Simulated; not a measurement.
# HfO2, PBE with spin-orbit coupling: a self-consistent calculation at fixed positions

Program: an electronic-structure code (development build), plane waves with its own PAW datasets. The cell is a known structure type with other elements put in, at an estimated volume. It was generated, and needn't be a real material.

## Input

Lengths are in Å, energies in eV and positions fractional. Keys for the starting density, mixing and convergence are left out.

```yaml
crystal:
  lattice:
    - [0.0, 2.571391, 2.571391]
    - [2.571391, 0.0, 2.571391]
    - [2.571391, 2.571391, 0.0]
  atoms:
    - { symbol: Hf, position: [0.0, 0.0, 0.0] }
    - { symbol: O, position: [0.25, 0.25, 0.25] }
    - { symbol: O, position: [0.75, 0.75, 0.75] }
kpoints:
  mp_grid: { grid: [6, 6, 6], shift: [0.0, 0.0, 0.0] }
magnetization:
  noncollinear: true
  spin_orbit: true
scf:
  occupations: { method: fermi_dirac, width: 0.026 }
hamiltonian:
  pseudopotentials: { kind: paw_fr }
  xc: pbe
basis:
  ecutwfc: 420
```

## Result

- Free energy: -16880.0046 eV per cell, -5626.6682 eV per atom (its zero depends on the PAW datasets)
- Energy extrapolated to zero smearing: -16880.0046 eV per cell
- Valence electrons: 38
- k-points at the start of the run: 16
- Spin: spinor wavefunctions, with every site's spin moment under 0.01 μB

Electrons near each atom are the smooth valence density's integral over a sphere (radii in Å: Hf 1.40, O 0.95). The spheres may overlap, only waves up to 11 Å⁻¹ are summed, and the values aren't ionic charges.

| Atom | Electrons |
|---|---|
| Hf 1 | 23.99 |
| O 2 | 5.78 |
| O 3 | 5.78 |

Long-wave Fourier components of the smooth valence density, as its integral over the cell times exp(-iG·r), in electrons:

| h k l | d, Å | Re | Im |
|---|---|---|---|
| 0 0 1 | 2.969 | 17.2 | 0.00 |
| 0 1 0 | 2.969 | 17.2 | 0.00 |
| 1 0 0 | 2.969 | 17.2 | 0.00 |
| 1 1 1 | 2.969 | 17.2 | 0.00 |
| 0 1 1 | 2.571 | 7.36 | 0.00 |
| 1 0 1 | 2.571 | 7.36 | 0.00 |
| 1 1 0 | 2.571 | 7.36 | 0.00 |
| 0 1 -1 | 1.818 | 16.1 | 0.00 |
| 1 0 -1 | 1.818 | 16.1 | 0.00 |
| 1 1 2 | 1.818 | 16.1 | 0.00 |
| 1 -1 0 | 1.818 | 16.1 | 0.00 |
| 1 2 1 | 1.818 | 16.1 | 0.00 |
| 2 1 1 | 1.818 | 16.1 | 0.00 |
| 0 1 2 | 1.551 | 8.33 | 0.00 |

This state isn't known to be the ground state.
